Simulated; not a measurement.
# C, PBE: a self-consistent calculation at fixed positions

Program: an electronic-structure code (development build), plane waves with its own PAW datasets. The cell is a known structure type with other elements put in, then strained and with its atoms displaced. It was generated, and needn't be a real material.

## Input

Lengths are in Å, energies in eV and positions fractional. Keys for the starting density, mixing and convergence are left out.

```yaml
crystal:
  lattice:
    - [-1.315021, 1.30904, 1.101141]
    - [1.295245, -1.276147, 1.037172]
    - [1.316655, 1.277781, -1.061191]
  atoms:
    - { symbol: C, position: [0.982955, 0.971317, 0.987322] }
kpoints:
  mp_grid: { grid: [10, 11, 9], shift: [0.0, 0.0, 0.5] }
magnetization:
  spin_polarized: false
scf:
  occupations: { method: fermi_dirac }
  lower_state_search: "off"
hamiltonian:
  pseudopotentials: { kind: paw }
  xc: pbe
basis:
  ecutwfc: 420
```

## Result

- Free energy: -246.5701 eV per cell, -246.5701 eV per atom (its zero depends on the PAW datasets)
- Energy extrapolated to zero smearing: -246.5633 eV per cell
- Valence electrons: 4
- k-points at the start of the run: 496
- Spin: not polarised

Electrons near each atom are the smooth valence density's integral over a sphere (radii in Å: C 1.06). The spheres may overlap, only waves up to 11 Å⁻¹ are summed, and the values aren't ionic charges.

| Atom | Electrons |
|---|---|
| C 1 | 3.36 |

Long-wave Fourier components of the smooth valence density, as its integral over the cell times exp(-iG·r), in electrons:

| h k l | d, Å | Re | Im |
|---|---|---|---|
| 0 0 1 | 1.839 | 0.85 | 0.07 |
| 1 -1 0 | 1.836 | 0.84 | -0.06 |
| 1 0 0 | 1.673 | 0.64 | 0.07 |
| 1 0 -1 | 1.669 | 0.63 | 0.02 |
| 0 1 0 | 1.639 | 0.57 | 0.10 |
| 0 1 -1 | 1.623 | 0.56 | 0.06 |
| 1 -1 -1 | 1.306 | 0.16 | -0.02 |
| 1 -1 1 | 1.293 | 0.15 | 0.00 |
| 1 1 -1 | 1.069 | 0.04 | 0.01 |
| 2 -1 -1 | 1.036 | 0.02 | 0.00 |
| 2 -1 0 | 1.034 | 0.02 | 0.00 |
| 1 0 1 | 1.028 | 0.02 | 0.00 |
| 2 0 0 | 0.837 | -0.02 | 0.00 |
| 2 0 -2 | 0.835 | -0.02 | 0.00 |

This state isn't known to be the ground state.
